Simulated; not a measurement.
# BiKS2, PBE: a self-consistent calculation at fixed positions

Program: an electronic-structure code (development build), plane waves with its own PAW datasets. The cell is strained, with displaced atoms. It was generated, and needn't be a real material.

## Input

Lengths are in Å, energies in eV and positions fractional. Keys for the starting density, mixing and convergence are left out.

```yaml
crystal:
  lattice:
    - [1.867165, 3.431058, 0.013205]
    - [-2.064502, 3.544991, 0.022158]
    - [0.049813, -2.288938, 7.320283]
  atoms:
    - { symbol: Bi, position: [0.989712, 0.998875, 0.004079] }
    - { symbol: K, position: [0.460824, 0.549379, 0.49948] }
    - { symbol: S, position: [0.684028, 0.7409, 0.198311] }
    - { symbol: S, position: [0.27669, 0.293995, 0.75227] }
kpoints:
  mp_grid: { grid: [5, 5, 3], shift: [0.5, 0.5, 0.0] }
magnetization:
  spin_polarized: false
scf:
  occupations: { method: fermi_dirac }
  lower_state_search: "off"
hamiltonian:
  pseudopotentials: { kind: paw }
  xc: pbe
basis:
  ecutwfc: 420
```

## Result

- Free energy: -15741.0228 eV per cell, -3935.2557 eV per atom (its zero depends on the PAW datasets)
- Energy extrapolated to zero smearing: -15741.0228 eV per cell
- Valence electrons: 36
- k-points at the start of the run: 38
- Spin: not polarised

Electrons near each atom are the smooth valence density's integral over a sphere (radii in Å: Bi 1.40, K 1.40, S 1.32). The spheres may overlap, only waves up to 11 Å⁻¹ are summed, and the values aren't ionic charges.

| Atom | Electrons |
|---|---|
| Bi 1 | 12.68 |
| K 2 | 7.91 |
| S 3 | 5.39 |
| S 4 | 5.29 |

Long-wave Fourier components of the smooth valence density, as the integral over the cell of the density times exp(-iG·r), in electrons:

| h k l | d, Å | Re | Im |
|---|---|---|---|
| 0 0 1 | 7.332 | 6.95 | 0.01 |
| 0 0 2 | 3.666 | 8.85 | -2.48 |
| 0 1 0 | 3.469 | 2.44 | 1.90 |
| 1 1 -1 | 3.436 | 5.08 | 0.97 |
| 0 1 -1 | 3.334 | 7.85 | 0.22 |
| 1 1 0 | 3.330 | 8.52 | 0.19 |
| 1 0 0 | 3.303 | 1.47 | -0.98 |
| 1 0 -1 | 3.195 | 7.65 | 2.22 |
| 0 1 1 | 2.969 | 17.5 | -1.44 |
| 1 1 -2 | 2.930 | 17.4 | -0.91 |
| 1 0 1 | 2.856 | 16.3 | 2.73 |
| 1 1 1 | 2.744 | -0.10 | 0.17 |
| 0 1 -2 | 2.731 | 1.98 | 2.17 |
| 1 0 -2 | 2.659 | 2.24 | -0.22 |

This state isn't known to be the ground state.
